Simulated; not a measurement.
# Ge2Hf2O8, LDA: a self-consistent calculation at fixed positions

Program: an electronic-structure code (development build), plane waves with its own PAW datasets. The cell is strained, with displaced atoms. It was generated, and needn't be a real material.

## Input

Lengths are in Å, energies in eV and positions fractional. Keys for the starting density, mixing and convergence are left out.

```yaml
crystal:
  lattice:
    - [-0.060427, 4.936226, 0.009789]
    - [4.935762, -0.060427, 0.084692]
    - [2.346243, 2.427332, -5.10347]
  atoms:
    - { symbol: Ge, position: [0.027053, 0.985674, 0.986116] }
    - { symbol: Ge, position: [0.723282, 0.239483, 0.502855] }
    - { symbol: Hf, position: [0.529214, 0.514586, 0.994047] }
    - { symbol: Hf, position: [0.258904, 0.733319, 0.507575] }
    - { symbol: O, position: [0.252658, 0.354347, 0.824746] }
    - { symbol: O, position: [0.09999, 0.159677, 0.337194] }
    - { symbol: O, position: [0.91395, 0.822804, 0.824542] }
    - { symbol: O, position: [0.543491, 0.498729, 0.336122] }
    - { symbol: O, position: [0.488524, 0.902001, 0.678041] }
    - { symbol: O, position: [0.646039, 0.097622, 0.167415] }
    - { symbol: O, position: [0.847241, 0.441052, 0.670363] }
    - { symbol: O, position: [0.176021, 0.716134, 0.188897] }
kpoints:
  mp_grid: { grid: [4, 4, 4], shift: [0.0, 0.0, 0.5] }
magnetization:
  spin_polarized: false
scf:
  occupations: { method: fermi_dirac }
  lower_state_search: "off"
hamiltonian:
  pseudopotentials: { kind: paw }
  xc: lda
basis:
  ecutwfc: 420
```

## Result

- Free energy: -43837.9514 eV per cell, -3653.1626 eV per atom (its zero depends on the PAW datasets)
- Energy extrapolated to zero smearing: -43837.9514 eV per cell
- Valence electrons: 128
- k-points at the start of the run: 32
- Spin: not polarised

Electrons near each atom are the smooth valence density's integral over a sphere (radii in Å: Ge 1.40, Hf 1.40, O 0.95). The spheres may overlap, only waves up to 11 Å⁻¹ are summed, and the values aren't ionic charges.

| Atom | Electrons |
|---|---|
| Ge 1 | 14.30 |
| Ge 2 | 14.39 |
| Hf 3 | 24.26 |
| Hf 4 | 24.30 |
| O 5 | 5.77 |
| O 6 | 5.67 |
| O 7 | 5.87 |
| O 8 | 5.82 |
| O 9 | 5.85 |
| O 10 | 5.69 |
| O 11 | 5.75 |
| O 12 | 5.74 |

Long-wave Fourier components of the smooth valence density, as the integral over the cell of the density times exp(-iG·r), in electrons:

| h k l | d, Å | Re | Im |
|---|---|---|---|
| 0 0 1 | 5.148 | -1.03 | 3.33 |
| 0 1 0 | 4.510 | -11.9 | 11.9 |
| 1 0 0 | 4.458 | -12.0 | -8.76 |
| 1 0 1 | 4.442 | -6.57 | 13.2 |
| 0 1 1 | 4.389 | -9.38 | -5.86 |
| 1 -1 0 | 3.532 | -0.49 | -1.59 |
| 1 1 1 | 3.446 | 0.76 | -7.89 |
| 1 -1 1 | 2.943 | 51.4 | -4.66 |
| 1 1 0 | 2.901 | 50.5 | -0.72 |
| 1 -1 -1 | 2.884 | 49.7 | -6.13 |
| 0 1 -1 | 2.865 | -0.46 | -1.52 |
| 1 1 2 | 2.828 | 50.8 | -1.47 |
| 1 0 -1 | 2.824 | -0.72 | 4.82 |
| 1 0 2 | 2.812 | -5.71 | 0.22 |

This state isn't known to be the ground state.
